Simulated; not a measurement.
# Ge4Ba, PBEsol: a self-consistent calculation at fixed positions

Program: an electronic-structure code (development build), plane waves with its own PAW datasets. The cell is a known structure type with other elements put in, at an estimated volume. It was generated, and needn't be a real material.

## Input

Lengths are in Å, energies in eV and positions fractional. Keys for the starting density, mixing and convergence are left out.

```yaml
crystal:
  lattice:
    - [0.0, 4.608074, 0.0]
    - [4.608074, 0.0, 0.0]
    - [2.304037, 2.304037, -5.461983]
  atoms:
    - { symbol: Ge, position: [0.75, 0.25, 0.5] }
    - { symbol: Ge, position: [0.25, 0.75, 0.5] }
    - { symbol: Ge, position: [0.377, 0.377, 0.246] }
    - { symbol: Ge, position: [0.623, 0.623, 0.754] }
    - { symbol: Ba, position: [0.0, 0.0, 0.0] }
kpoints:
  mp_grid: { grid: [4, 4, 4], shift: [0.0, 0.0, 0.0] }
magnetization:
  spin_polarized: false
scf:
  occupations: { method: methfessel_paxton, width: 0.0117 }
  lower_state_search: "off"
hamiltonian:
  pseudopotentials: { kind: paw }
  xc: pbesol
basis:
  ecutwfc: 420
```

## Result

- Free energy: -22878.0760 eV per cell, -4575.6152 eV per atom (its zero depends on the PAW datasets)
- Energy extrapolated to zero smearing: -22878.0759 eV per cell
- Valence electrons: 66
- k-points at the start of the run: 13
- Spin: not polarised

Electrons near each atom are the smooth valence density's integral over a sphere (radii in Å: Ge 1.40, Ba 1.40). The spheres may overlap, only waves up to 11 Å⁻¹ are summed, and the values aren't ionic charges.

| Atom | Electrons |
|---|---|
| Ge 1 | 12.85 |
| Ge 2 | 12.85 |
| Ge 3 | 12.92 |
| Ge 4 | 12.92 |
| Ba 5 | 7.33 |

Long-wave Fourier components of the smooth valence density, as its integral over the cell times exp(-iG·r), in electrons:

| h k l | d, Å | Re | Im |
|---|---|---|---|
| 0 0 1 | 5.462 | -17.0 | 0.00 |
| 0 1 0 | 4.246 | -10.8 | 0.00 |
| 0 1 1 | 4.246 | -10.8 | 0.00 |
| 1 0 0 | 4.246 | -10.8 | 0.00 |
| 1 0 1 | 4.246 | -10.8 | 0.00 |
| 1 1 1 | 3.258 | 3.89 | 0.00 |
| 1 -1 0 | 3.258 | 3.89 | 0.00 |
| 0 1 2 | 2.857 | 15.8 | 0.00 |
| 0 1 -1 | 2.857 | 15.8 | 0.00 |
| 1 0 2 | 2.857 | 15.8 | 0.00 |
| 1 0 -1 | 2.857 | 15.8 | 0.00 |
| 1 1 0 | 2.798 | 21.9 | 0.00 |
| 1 1 2 | 2.798 | 21.9 | 0.00 |
| 1 -1 1 | 2.798 | 21.9 | 0.00 |

This state isn't known to be the ground state.
